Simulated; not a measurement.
# Si4Ta4Ir4, r2SCAN: a self-consistent calculation at fixed positions

Program: an electronic-structure code (development build), plane waves with its own PAW datasets. The cell is disordered. It was generated, and needn't be a real material.

## Input

Lengths are in Å, energies in eV and positions fractional. Keys for the starting density, mixing and convergence are left out.

```yaml
crystal:
  lattice:
    - [7.173913, 0.192182, 0.6096]
    - [0.065879, 5.467647, 0.058108]
    - [-0.082072, -1.373301, 5.123522]
  atoms:
    - { symbol: Si, position: [0.333764, 0.770315, 0.337468] }
    - { symbol: Si, position: [0.819025, 0.498734, 0.480456] }
    - { symbol: Si, position: [0.832627, 0.937193, 0.992367] }
    - { symbol: Si, position: [0.627699, 0.634482, 0.227205] }
    - { symbol: Ta, position: [0.298186, 0.908302, 0.914612] }
    - { symbol: Ta, position: [0.171963, 0.406001, 0.467357] }
    - { symbol: Ta, position: [0.417433, 0.393519, 0.882126] }
    - { symbol: Ta, position: [0.013082, 0.951003, 0.561447] }
    - { symbol: Ir, position: [0.046299, 0.614894, 0.084924] }
    - { symbol: Ir, position: [0.534689, 0.214777, 0.291221] }
    - { symbol: Ir, position: [0.634357, 0.930002, 0.643544] }
    - { symbol: Ir, position: [0.794203, 0.343865, 0.864549] }
kpoints:
  mp_grid: { grid: [3, 4, 4], shift: [0.0, 0.0, 0.0] }
magnetization:
  spin_polarized: false
scf:
  occupations: { method: fermi_dirac }
  lower_state_search: "off"
hamiltonian:
  pseudopotentials: { kind: paw }
  xc: r2scan
basis:
  ecutwfc: 500
```

## Result

- Free energy: -90126.6644 eV per cell, -7510.5554 eV per atom (its zero depends on the PAW datasets)
- Energy extrapolated to zero smearing: -90126.5131 eV per cell
- Valence electrons: 136
- k-points at the start of the run: 26
- Spin: not polarised

Electrons near each atom are the smooth valence density's integral over a sphere (radii in Å: Si 1.40, Ta 1.40, Ir 1.40). The spheres may overlap, only waves up to 11 Å⁻¹ are summed, and the values aren't ionic charges.

| Atom | Electrons |
|---|---|
| Si 1 | 3.88 |
| Si 2 | 3.78 |
| Si 3 | 3.63 |
| Si 4 | 4.21 |
| Ta 5 | 11.17 |
| Ta 6 | 11.19 |
| Ta 7 | 11.23 |
| Ta 8 | 11.30 |
| Ir 9 | 16.19 |
| Ir 10 | 16.00 |
| Ir 11 | 16.29 |
| Ir 12 | 16.37 |

Long-wave Fourier components of the smooth valence density, as the integral over the cell of the density times exp(-iG·r), in electrons:

| h k l | d, Å | Re | Im |
|---|---|---|---|
| 1 0 0 | 7.178 | -3.77 | 2.94 |
| 0 1 0 | 5.288 | -2.47 | -7.94 |
| 0 0 1 | 5.125 | 4.92 | 9.63 |
| 1 1 0 | 4.377 | -2.77 | 22.0 |
| 1 0 1 | 4.320 | -8.61 | -2.76 |
| 0 1 -1 | 4.254 | -15.1 | -8.89 |
| 1 -1 0 | 4.148 | -20.8 | -9.79 |
| 1 0 -1 | 4.037 | 11.2 | -2.77 |
| 1 -1 1 | 3.683 | -29.7 | -15.0 |
| 1 1 -1 | 3.637 | -5.48 | -13.3 |
| 2 0 0 | 3.589 | 7.28 | -10.9 |
| 0 1 1 | 3.290 | -16.7 | 11.2 |
| 1 1 1 | 3.087 | 23.2 | 0.16 |
| 2 1 0 | 3.050 | 8.21 | -4.29 |

This state isn't known to be the ground state.
